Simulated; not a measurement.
# O2Si4N4, PBE: a self-consistent calculation at fixed positions

Program: an electronic-structure code (development build), plane waves with its own PAW datasets. The cell is strained, with displaced atoms. It was generated, and needn't be a real material.

## Input

Lengths are in Å, energies in eV and positions fractional. Keys for the starting density, mixing and convergence are left out.

```yaml
crystal:
  lattice:
    - [4.424101, 2.638905, -0.014132]
    - [4.546254, -2.837125, -0.0702]
    - [0.045984, -0.04961, -4.820439]
  atoms:
    - { symbol: O, position: [0.223992, 0.781431, 0.76997] }
    - { symbol: O, position: [0.771289, 0.216404, 0.262588] }
    - { symbol: Si, position: [0.32717, 0.045986, 0.690225] }
    - { symbol: Si, position: [0.663748, 0.958851, 0.206279] }
    - { symbol: Si, position: [0.969632, 0.66148, 0.697117] }
    - { symbol: Si, position: [0.026046, 0.31352, 0.204068] }
    - { symbol: "N", position: [0.326843, 0.114412, 0.330741] }
    - { symbol: "N", position: [0.667816, 0.906506, 0.836864] }
    - { symbol: "N", position: [0.953802, 0.637697, 0.360449] }
    - { symbol: "N", position: [0.074474, 0.33898, 0.858668] }
kpoints:
  mp_grid: { grid: [4, 4, 4], shift: [0.5, 0.0, 0.5] }
magnetization:
  spin_polarized: false
scf:
  occupations: { method: fermi_dirac }
  lower_state_search: "off"
hamiltonian:
  pseudopotentials: { kind: paw }
  xc: pbe
basis:
  ecutwfc: 420
```

## Result

- Free energy: -5223.1807 eV per cell, -522.3181 eV per atom (its zero depends on the PAW datasets)
- Energy extrapolated to zero smearing: -5223.1807 eV per cell
- Valence electrons: 48
- k-points at the start of the run: 32
- Spin: not polarised

Electrons near each atom are the smooth valence density's integral over a sphere (radii in Å: O 0.95, Si 1.40, N 1.02). The spheres may overlap, only waves up to 11 Å⁻¹ are summed, and the values aren't ionic charges.

| Atom | Electrons |
|---|---|
| O 1 | 5.82 |
| O 2 | 5.89 |
| Si 3 | 5.57 |
| Si 4 | 5.42 |
| Si 5 | 6.17 |
| Si 6 | 6.63 |
| N 7 | 5.55 |
| N 8 | 5.36 |
| N 9 | 5.31 |
| N 10 | 5.38 |

Long-wave Fourier components of the smooth valence density, as its integral over the cell times exp(-iG·r), in electrons:

| h k l | d, Å | Re | Im |
|---|---|---|---|
| 0 0 1 | 4.819 | 0.09 | -0.11 |
| 0 1 0 | 4.764 | 6.11 | -1.04 |
| 1 0 0 | 4.581 | 7.54 | -0.82 |
| 1 1 0 | 4.481 | -9.74 | 0.48 |
| 0 1 1 | 3.435 | -9.70 | -0.88 |
| 0 1 -1 | 3.343 | 10.6 | -1.37 |
| 1 0 -1 | 3.332 | -7.53 | 1.16 |
| 1 1 1 | 3.312 | 1.14 | -1.08 |
| 1 0 1 | 3.308 | 6.92 | 1.08 |
| 1 1 -1 | 3.252 | -0.47 | -1.11 |
| 1 -1 0 | 2.736 | -9.28 | 0.29 |
| 1 2 0 | 2.672 | -5.28 | 0.73 |
| 2 1 0 | 2.575 | -5.96 | 0.59 |
| 0 0 2 | 2.409 | -12.9 | 11.4 |

This state isn't known to be the ground state.
